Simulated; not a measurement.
# CrO3Y, r2SCAN: a self-consistent calculation at fixed positions

Program: an electronic-structure code (development build), plane waves with its own PAW datasets. The cell is a known structure type with other elements put in, at an estimated volume. It was generated, and needn't be a real material.

## Input

Lengths are in Å, energies in eV and positions fractional. Keys for the starting density, mixing and convergence are left out.

```yaml
crystal:
  lattice:
    - [4.02605459, 0.0, 0.0]
    - [0.0, 4.02605459, 0.0]
    - [0.0, 0.0, 4.02605459]
  atoms:
    - { symbol: Cr, position: [0.0, 0.0, 0.0], spin: 3.0 }
    - { symbol: O, position: [0.5, 0.0, 0.0] }
    - { symbol: O, position: [0.0, 0.5, 0.0] }
    - { symbol: O, position: [0.0, 0.0, 0.5] }
    - { symbol: "Y", position: [0.5, 0.5, 0.5] }
kpoints:
  mp_grid: { grid: [5, 5, 5], shift: [0.0, 0.0, 0.0] }
magnetization:
  spin_polarized: true
scf:
  occupations: { method: fermi_dirac }
hamiltonian:
  pseudopotentials: { kind: paw }
  xc: r2scan
basis:
  ecutwfc: 500
```

## Result

- Free energy: -8954.0413 eV per cell, -1790.8083 eV per atom (its zero depends on the PAW datasets)
- Energy extrapolated to zero smearing: -8954.0412 eV per cell
- Valence electrons: 43
- k-points at the start of the run: 10
- Spin: collinear
- Total spin moment of the cell: about 3.0 μB

Electrons near each atom are the smooth valence density's integral over a sphere (radii in Å: Cr 1.40, O 0.95, Y 1.40). The spheres may overlap, only waves up to 11 Å⁻¹ are summed, and the values aren't ionic charges. The spin moments are the program's own, from other spheres that don't overlap.

| Atom | Electrons | Spin moment, μB |
|---|---|---|
| Cr 1 | 13.85 | 2.42 |
| O 2 | 5.68 | 0.03 |
| O 3 | 5.68 | 0.03 |
| O 4 | 5.68 | 0.03 |
| Y 5 | 8.42 | 0.02 |

Long-wave Fourier components of the smooth valence density, as the integral over the cell of the density times exp(-iG·r), in electrons:

| h k l | d, Å | Re | Im |
|---|---|---|---|
| 0 0 1 | 4.026 | 9.33 | 0.00 |
| 0 1 0 | 4.026 | 9.33 | 0.00 |
| 1 0 0 | 4.026 | 9.33 | 0.00 |
| 0 1 1 | 2.847 | 9.37 | 0.00 |
| 0 1 -1 | 2.847 | 9.37 | 0.00 |
| 1 0 1 | 2.847 | 9.37 | 0.00 |
| 1 0 -1 | 2.847 | 9.37 | 0.00 |
| 1 1 0 | 2.847 | 9.37 | 0.00 |
| 1 -1 0 | 2.847 | 9.37 | 0.00 |
| 1 1 1 | 2.324 | -6.99 | 0.00 |
| 1 1 -1 | 2.324 | -6.99 | 0.00 |
| 1 -1 1 | 2.324 | -6.99 | 0.00 |
| 1 -1 -1 | 2.324 | -6.99 | 0.00 |
| 0 0 2 | 2.013 | 18.6 | 0.00 |

This state isn't known to be the ground state.
